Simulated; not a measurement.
# ScGe2, a composed functional: a self-consistent calculation at fixed positions

Program: an electronic-structure code (development build), plane waves with its own PAW datasets. The cell is a known structure type with other elements put in, at an estimated volume, with no exact symmetry. It was generated, and needn't be a real material.

## Input

Lengths are in Å, energies in eV and positions fractional. Keys for the starting density, mixing and convergence are left out.

```yaml
crystal:
  lattice:
    - [1.86085083, 3.30534578, -0.01993584]
    - [-1.8811629, 3.31707345, -0.05204537]
    - [0.03395222, -0.0439434, 3.96677942]
  atoms:
    - { symbol: Sc, position: [0.97002, 0.003835, 0.000368] }
    - { symbol: Ge, position: [0.332251, 0.360565, 0.490623] }
    - { symbol: Ge, position: [0.612298, 0.715001, 0.500945] }
kpoints:
  mp_grid: { grid: [6, 6, 5], shift: [0.5, 0.5, 0.5] }
magnetization:
  spin_polarized: false
scf:
  occupations: { method: fermi_dirac }
  lower_state_search: "off"
hamiltonian:
  pseudopotentials: { kind: paw }
  xc: { exchange: r2scan, correlation: pbesol }
basis:
  ecutwfc: 500
```

## Result

- Free energy: -10759.7787 eV per cell, -3586.5929 eV per atom (its zero depends on the PAW datasets)
- Energy extrapolated to zero smearing: -10759.7532 eV per cell
- Valence electrons: 39
- k-points at the start of the run: 90
- Spin: not polarised

Electrons near each atom are the smooth valence density's integral over a sphere (radii in Å: Sc 1.40, Ge 1.40). The spheres may overlap, only waves up to 11 Å⁻¹ are summed, and the values aren't ionic charges.

| Atom | Electrons |
|---|---|
| Sc 1 | 9.57 |
| Ge 2 | 13.92 |
| Ge 3 | 13.92 |

Long-wave Fourier components of the smooth valence density, as its integral over the cell times exp(-iG·r), in electrons:

| h k l | d, Å | Re | Im |
|---|---|---|---|
| 0 0 1 | 3.966 | -14.5 | -0.61 |
| 1 1 0 | 3.311 | -1.65 | 1.68 |
| 0 1 0 | 3.266 | -1.99 | 1.98 |
| 1 0 0 | 3.249 | -6.18 | -0.99 |
| 1 1 -1 | 2.569 | 12.1 | 0.32 |
| 0 1 -1 | 2.553 | 13.4 | -2.26 |
| 1 0 1 | 2.518 | 15.7 | 3.11 |
| 1 1 1 | 2.514 | 12.9 | 0.58 |
| 1 0 -1 | 2.508 | 16.6 | 2.70 |
| 0 1 1 | 2.490 | 12.2 | -1.62 |
| 0 0 2 | 1.983 | 18.4 | 0.74 |
| 1 2 0 | 1.906 | 17.2 | -3.62 |
| 2 1 0 | 1.896 | 16.9 | 2.80 |
| 1 -1 0 | 1.871 | 15.9 | 6.13 |

This state isn't known to be the ground state.
